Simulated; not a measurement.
# Cr4S8Cd2, PBE: a self-consistent calculation at fixed positions

Program: an electronic-structure code (development build), plane waves with its own PAW datasets. The cell is strained, with displaced atoms. It was generated, and needn't be a real material.

## Input

Lengths are in Å, energies in eV and positions fractional. Keys for the starting density, mixing and convergence are left out.

```yaml
crystal:
  lattice:
    - [0.043837, 5.217752, 5.325419]
    - [5.176338, 0.023817, 5.345439]
    - [5.187375, 5.248808, 0.012781]
  atoms:
    - { symbol: Cr, position: [0.625179, 0.623816, 0.62157] }
    - { symbol: Cr, position: [0.121677, 0.628154, 0.62923] }
    - { symbol: Cr, position: [0.633462, 0.604708, 0.126386] }
    - { symbol: Cr, position: [0.615555, 0.130048, 0.629641] }
    - { symbol: S, position: [0.390947, 0.387142, 0.388604] }
    - { symbol: S, position: [0.415033, 0.86826, 0.849973] }
    - { symbol: S, position: [0.391916, 0.391444, 0.828049] }
    - { symbol: S, position: [0.856722, 0.419661, 0.857185] }
    - { symbol: S, position: [0.8288, 0.394132, 0.389385] }
    - { symbol: S, position: [0.859458, 0.862264, 0.863242] }
    - { symbol: S, position: [0.388016, 0.837094, 0.386827] }
    - { symbol: S, position: [0.86201, 0.862656, 0.41981] }
    - { symbol: Cd, position: [0.007703, 0.988153, 0.004965] }
    - { symbol: Cd, position: [0.24602, 0.250639, 0.255882] }
kpoints:
  mp_grid: { grid: [3, 3, 3], shift: [0.5, 0.0, 0.5] }
magnetization:
  spin_polarized: false
scf:
  occupations: { method: fermi_dirac }
  lower_state_search: "off"
hamiltonian:
  pseudopotentials: { kind: paw }
  xc: pbe
basis:
  ecutwfc: 420
```

## Result

- Free energy: -37240.3818 eV per cell, -2660.0273 eV per atom (its zero depends on the PAW datasets)
- Energy extrapolated to zero smearing: -37239.8892 eV per cell
- Valence electrons: 144
- k-points at the start of the run: 14
- Spin: not polarised

Electrons near each atom are the smooth valence density's integral over a sphere (radii in Å: Cr 1.40, S 1.32, Cd 1.40). The spheres may overlap, only waves up to 11 Å⁻¹ are summed, and the values aren't ionic charges.

| Atom | Electrons |
|---|---|
| Cr 1 | 13.24 |
| Cr 2 | 13.19 |
| Cr 3 | 13.19 |
| Cr 4 | 13.23 |
| S 5 | 5.35 |
| S 6 | 5.34 |
| S 7 | 5.35 |
| S 8 | 5.35 |
| S 9 | 5.37 |
| S 10 | 5.32 |
| S 11 | 5.32 |
| S 12 | 5.34 |
| Cd 13 | 18.78 |
| Cd 14 | 18.77 |

Long-wave Fourier components of the smooth valence density, as its integral over the cell times exp(-iG·r), in electrons:

| h k l | d, Å | Re | Im |
|---|---|---|---|
| 1 1 1 | 6.077 | -2.80 | -3.34 |
| 0 0 1 | 6.057 | -4.29 | 3.42 |
| 0 1 0 | 6.039 | -4.51 | 3.33 |
| 1 0 0 | 6.008 | -3.09 | 2.85 |
| 1 1 0 | 5.329 | 0.63 | 0.10 |
| 1 0 1 | 5.221 | 1.54 | -1.21 |
| 0 1 1 | 5.160 | -0.89 | 1.34 |
| 0 1 -1 | 3.732 | 31.2 | 0.54 |
| 2 1 1 | 3.727 | 31.0 | -0.35 |
| 1 2 1 | 3.719 | 30.7 | 1.94 |
| 1 0 -1 | 3.695 | 31.1 | 1.57 |
| 1 1 2 | 3.689 | 31.0 | -2.63 |
| 1 -1 0 | 3.651 | 30.6 | -5.41 |
| 2 2 1 | 3.205 | 26.6 | -27.7 |

This state isn't known to be the ground state.
